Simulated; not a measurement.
# CsCdF3, PBEsol: a self-consistent calculation at fixed positions

Program: an electronic-structure code (development build), plane waves with its own PAW datasets. The cell is a known structure type with other elements put in, then strained and with its atoms displaced. It was generated, and needn't be a real material.

## Input

Lengths are in Å, energies in eV and positions fractional. Keys for the starting density, mixing and convergence are left out.

```yaml
crystal:
  lattice:
    - [4.643836, 0.02167, -0.012021]
    - [0.02167, 4.698442, 0.030899]
    - [-0.012021, 0.030899, 4.636258]
  atoms:
    - { symbol: Cs, position: [0.99074, 0.994091, 0.987351] }
    - { symbol: Cd, position: [0.495013, 0.492501, 0.490358] }
    - { symbol: F, position: [0.996885, 0.486051, 0.490545] }
    - { symbol: F, position: [0.502457, 0.997657, 0.501088] }
    - { symbol: F, position: [0.487053, 0.491733, 0.988635] }
kpoints:
  mp_grid: { grid: [4, 4, 4], shift: [0.0, 0.0, 0.5] }
magnetization:
  spin_polarized: false
scf:
  occupations: { method: fermi_dirac }
  lower_state_search: "off"
hamiltonian:
  pseudopotentials: { kind: paw }
  xc: pbesol
basis:
  ecutwfc: 420
```

## Result

- Free energy: -16174.7740 eV per cell, -3234.9548 eV per atom (its zero depends on the PAW datasets)
- Energy extrapolated to zero smearing: -16174.7740 eV per cell
- Valence electrons: 50
- k-points at the start of the run: 32
- Spin: not polarised

Electrons near each atom are the smooth valence density's integral over a sphere (radii in Å: Cs 1.40, Cd 1.40, F 0.96). The spheres may overlap, only waves up to 11 Å⁻¹ are summed, and the values aren't ionic charges.

| Atom | Electrons |
|---|---|
| Cs 1 | 6.68 |
| Cd 2 | 18.46 |
| F 3 | 6.64 |
| F 4 | 6.64 |
| F 5 | 6.64 |

Long-wave Fourier components of the smooth valence density, as the integral over the cell of the density times exp(-iG·r), in electrons:

| h k l | d, Å | Re | Im |
|---|---|---|---|
| 0 1 0 | 4.698 | -17.4 | -1.38 |
| 1 0 0 | 4.644 | -17.4 | -0.50 |
| 0 0 1 | 4.636 | -17.4 | -0.44 |
| 0 1 1 | 3.322 | 11.9 | 2.04 |
| 1 1 0 | 3.318 | 12.0 | 1.61 |
| 1 0 -1 | 3.289 | 11.9 | -0.37 |
| 1 -1 0 | 3.287 | 11.9 | 0.59 |
| 0 1 -1 | 3.278 | 11.9 | -0.19 |
| 1 0 1 | 3.272 | 11.9 | 0.32 |
| 1 1 1 | 2.705 | 5.28 | 0.55 |
| 1 -1 -1 | 2.698 | 5.34 | -0.18 |
| 1 1 -1 | 2.691 | 5.32 | 0.41 |
| 1 -1 1 | 2.665 | 5.23 | -0.05 |
| 0 2 0 | 2.349 | 26.4 | 2.58 |

This state isn't known to be the ground state.
